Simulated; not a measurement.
# N2Ti2I2, PBE with spin-orbit coupling: a self-consistent calculation at fixed positions

Program: an electronic-structure code (development build), plane waves with its own PAW datasets. The cell is strained, with displaced atoms. It was generated, and needn't be a real material.

## Input

Lengths are in Å, energies in eV and positions fractional. Keys for the starting density, mixing and convergence are left out.

```yaml
crystal:
  lattice:
    - [4.032984, -0.009359, -0.020499]
    - [-0.008348, 3.537105, -0.007251]
    - [-0.046579, -0.018474, 9.000092]
  atoms:
    - { symbol: "N", position: [0.943093, 0.925638, 0.929713] }
    - { symbol: "N", position: [0.474848, 0.537585, 0.088895] }
    - { symbol: Ti, position: [0.037433, 0.47754, 0.084358], spin: 1, spin_axis: [-0.00518, -0.00205, 0.99998] }
    - { symbol: Ti, position: [0.488856, 0.009718, 0.908397], spin: 1, spin_axis: [-0.00518, -0.00205, 0.99998] }
    - { symbol: I, position: [0.982719, 0.921808, 0.336779] }
    - { symbol: I, position: [0.520281, 0.535368, 0.669434] }
kpoints:
  mp_grid: { grid: [5, 5, 2], shift: [0.5, 0.0, 0.0] }
magnetization:
  noncollinear: true
  spin_orbit: true
scf:
  occupations: { method: fermi_dirac, width: 0.0295 }
hamiltonian:
  pseudopotentials: { kind: paw_fr }
  xc: pbe
basis:
  ecutwfc: 420
```

## Result

- Free energy: -20804.1769 eV per cell, -3467.3628 eV per atom (its zero depends on the PAW datasets)
- Energy extrapolated to zero smearing: -20804.1765 eV per cell
- Valence electrons: 68
- k-points at the start of the run: 50
- Spin: spinor wavefunctions, with every site's spin moment under 0.01 μB

Electrons near each atom are the smooth valence density's integral over a sphere (radii in Å: N 1.02, Ti 1.40, I 1.40). The spheres may overlap, only waves up to 11 Å⁻¹ are summed, and the values aren't ionic charges.

| Atom | Electrons |
|---|---|
| N 1 | 4.84 |
| N 2 | 4.83 |
| Ti 3 | 11.40 |
| Ti 4 | 11.14 |
| I 5 | 15.10 |
| I 6 | 15.12 |

Long-wave Fourier components of the smooth valence density, as its integral over the cell times exp(-iG·r), in electrons:

| h k l | d, Å | Re | Im |
|---|---|---|---|
| 0 0 1 | 9.000 | 11.4 | 0.21 |
| 0 0 2 | 4.500 | -0.35 | 0.37 |
| 1 0 0 | 4.033 | -0.39 | 1.05 |
| 1 0 -1 | 3.694 | 1.48 | 22.3 |
| 1 0 1 | 3.666 | -2.18 | -27.8 |
| 0 1 0 | 3.537 | -1.33 | 9.03 |
| 0 1 -1 | 3.297 | -1.81 | 3.30 |
| 0 1 1 | 3.287 | 1.70 | -9.08 |
| 1 0 -2 | 3.019 | 4.13 | -12.0 |
| 0 0 3 | 3.000 | 19.5 | -1.42 |
| 1 0 2 | 2.988 | -0.63 | 8.43 |
| 0 1 -2 | 2.786 | 4.05 | -35.0 |
| 0 1 2 | 2.775 | -2.15 | 29.8 |
| 1 -1 0 | 2.665 | 10.8 | -0.06 |

This state isn't known to be the ground state.
